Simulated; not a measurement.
# Zr2C3Er2, r2SCAN: a self-consistent calculation at fixed positions

Program: an electronic-structure code (development build), plane waves with its own PAW datasets. The cell is a known structure type with other elements put in, then strained and with its atoms displaced. It was generated, and needn't be a real material.

## Input

Lengths are in Å, energies in eV and positions fractional. Keys for the starting density, mixing and convergence are left out.

```yaml
crystal:
  lattice:
    - [0.034777, 3.314561, -0.009045]
    - [5.711499, -1.596535, 0.08181]
    - [1.957729, 0.035863, -5.117264]
  atoms:
    - { symbol: Zr, position: [0.197299, 0.320785, 0.641867] }
    - { symbol: Zr, position: [0.8763, 0.698341, 0.321123] }
    - { symbol: C, position: [0.098497, 0.021981, 0.973304] }
    - { symbol: Er, position: [0.390209, 0.769739, 0.839294] }
    - { symbol: Er, position: [0.606935, 0.213253, 0.160255] }
    - { symbol: C, position: [0.743825, 0.502819, 0.755432] }
    - { symbol: C, position: [0.240091, 0.506968, 0.251121] }
kpoints:
  mp_grid: { grid: [6, 4, 4], shift: [0.0, 0.5, 0.0] }
magnetization:
  spin_polarized: false
scf:
  occupations: { method: fermi_dirac }
  lower_state_search: standard
hamiltonian:
  pseudopotentials: { kind: paw }
  xc: r2scan
basis:
  ecutwfc: 500
```

## Result

- Free energy: -33337.9470 eV per cell, -4762.5639 eV per atom (its zero depends on the PAW datasets)
- Energy extrapolated to zero smearing: -33337.6078 eV per cell
- Valence electrons: 80
- k-points at the start of the run: 48
- Spin: not polarised

Electrons near each atom are the smooth valence density's integral over a sphere (radii in Å: Zr 1.40, C 1.06, Er 1.40). The spheres may overlap, only waves up to 11 Å⁻¹ are summed, and the values aren't ionic charges.

| Atom | Electrons |
|---|---|
| Zr 1 | 10.93 |
| Zr 2 | 10.83 |
| C 3 | 4.05 |
| Er 4 | 20.40 |
| Er 5 | 20.36 |
| C 6 | 4.05 |
| C 7 | 4.22 |

Long-wave Fourier components of the smooth valence density, as its integral over the cell times exp(-iG·r), in electrons:

| h k l | d, Å | Re | Im |
|---|---|---|---|
| 0 1 0 | 5.378 | -3.99 | 0.52 |
| 0 0 1 | 5.143 | 13.8 | -0.50 |
| 0 1 1 | 4.590 | -6.19 | -0.42 |
| 0 1 -1 | 3.206 | 23.2 | 1.90 |
| 1 0 0 | 3.183 | -14.5 | -3.43 |
| 1 -1 0 | 3.151 | -13.1 | -1.51 |
| 1 0 1 | 2.847 | 5.43 | -1.76 |
| 0 2 1 | 2.814 | -22.2 | -2.66 |
| 1 -1 -1 | 2.809 | 5.23 | -3.37 |
| 0 1 2 | 2.712 | -26.4 | -2.57 |
| 0 2 0 | 2.689 | -25.9 | -2.67 |
| 1 0 -1 | 2.585 | -28.5 | 2.04 |
| 1 -1 1 | 2.580 | -28.7 | 1.24 |
| 0 0 2 | 2.572 | -17.5 | -0.13 |

This state isn't known to be the ground state.
